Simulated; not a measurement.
# F4Cl4Sn4, r2SCAN: a self-consistent calculation at fixed positions

Program: an electronic-structure code (development build), plane waves with its own PAW datasets. The cell is strained, with displaced atoms. It was generated, and needn't be a real material.

## Input

Lengths are in Å, energies in eV and positions fractional. Keys for the starting density, mixing and convergence are left out.

```yaml
crystal:
  lattice:
    - [6.106652, 0.060092, -0.065252]
    - [0.042818, 4.285638, -0.004667]
    - [-0.107965, -0.010837, 10.612183]
  atoms:
    - { symbol: F, position: [0.395493, 0.272083, 0.515653] }
    - { symbol: F, position: [0.093892, 0.750306, 0.015201] }
    - { symbol: F, position: [0.898387, 0.236695, 0.985411] }
    - { symbol: F, position: [0.615267, 0.7724, 0.488852] }
    - { symbol: Cl, position: [0.400951, 0.23717, 0.87054] }
    - { symbol: Cl, position: [0.115, 0.696812, 0.364516] }
    - { symbol: Cl, position: [0.918905, 0.24119, 0.63064] }
    - { symbol: Cl, position: [0.636347, 0.722973, 0.136254] }
    - { symbol: Sn, position: [0.184532, 0.259764, 0.102521] }
    - { symbol: Sn, position: [0.305947, 0.764177, 0.587555] }
    - { symbol: Sn, position: [0.698907, 0.255328, 0.403675] }
    - { symbol: Sn, position: [0.780262, 0.685878, 0.917347] }
kpoints:
  mp_grid: { grid: [3, 4, 2], shift: [0.0, 0.0, 0.5] }
magnetization:
  spin_polarized: false
scf:
  occupations: { method: fermi_dirac }
  lower_state_search: "off"
hamiltonian:
  pseudopotentials: { kind: paw }
  xc: r2scan
basis:
  ecutwfc: 500
```

## Result

- Free energy: -31737.0551 eV per cell, -2644.7546 eV per atom (its zero depends on the PAW datasets)
- Energy extrapolated to zero smearing: -31737.0551 eV per cell
- Valence electrons: 112
- k-points at the start of the run: 12
- Spin: not polarised

Electrons near each atom are the smooth valence density's integral over a sphere (radii in Å: F 0.96, Cl 1.28, Sn 1.40). The spheres may overlap, only waves up to 11 Å⁻¹ are summed, and the values aren't ionic charges.

| Atom | Electrons |
|---|---|
| F 1 | 6.74 |
| F 2 | 6.74 |
| F 3 | 6.77 |
| F 4 | 6.74 |
| Cl 5 | 6.17 |
| Cl 6 | 6.20 |
| Cl 7 | 6.18 |
| Cl 8 | 6.23 |
| Sn 9 | 11.91 |
| Sn 10 | 11.95 |
| Sn 11 | 11.89 |
| Sn 12 | 12.04 |

Long-wave Fourier components of the smooth valence density, as its integral over the cell times exp(-iG·r), in electrons:

| h k l | d, Å | Re | Im |
|---|---|---|---|
| 0 0 1 | 10.610 | -0.09 | -2.04 |
| 1 0 0 | 6.105 | 0.71 | 1.50 |
| 1 0 -1 | 5.340 | 19.5 | 4.59 |
| 0 0 2 | 5.305 | 41.0 | -0.96 |
| 1 0 1 | 5.244 | 20.9 | 0.66 |
| 0 1 0 | 4.285 | -5.29 | -1.06 |
| 1 0 -2 | 4.046 | 24.5 | 5.21 |
| 0 1 -1 | 3.976 | 1.91 | -1.39 |
| 0 1 1 | 3.971 | -8.21 | 1.16 |
| 1 0 2 | 3.964 | -24.6 | -1.22 |
| 1 1 0 | 3.540 | -2.30 | -4.22 |
| 0 0 3 | 3.537 | -0.24 | 2.11 |
| 1 -1 0 | 3.475 | -0.27 | -0.57 |
| 1 1 -1 | 3.372 | -22.9 | -4.28 |

This state isn't known to be the ground state.
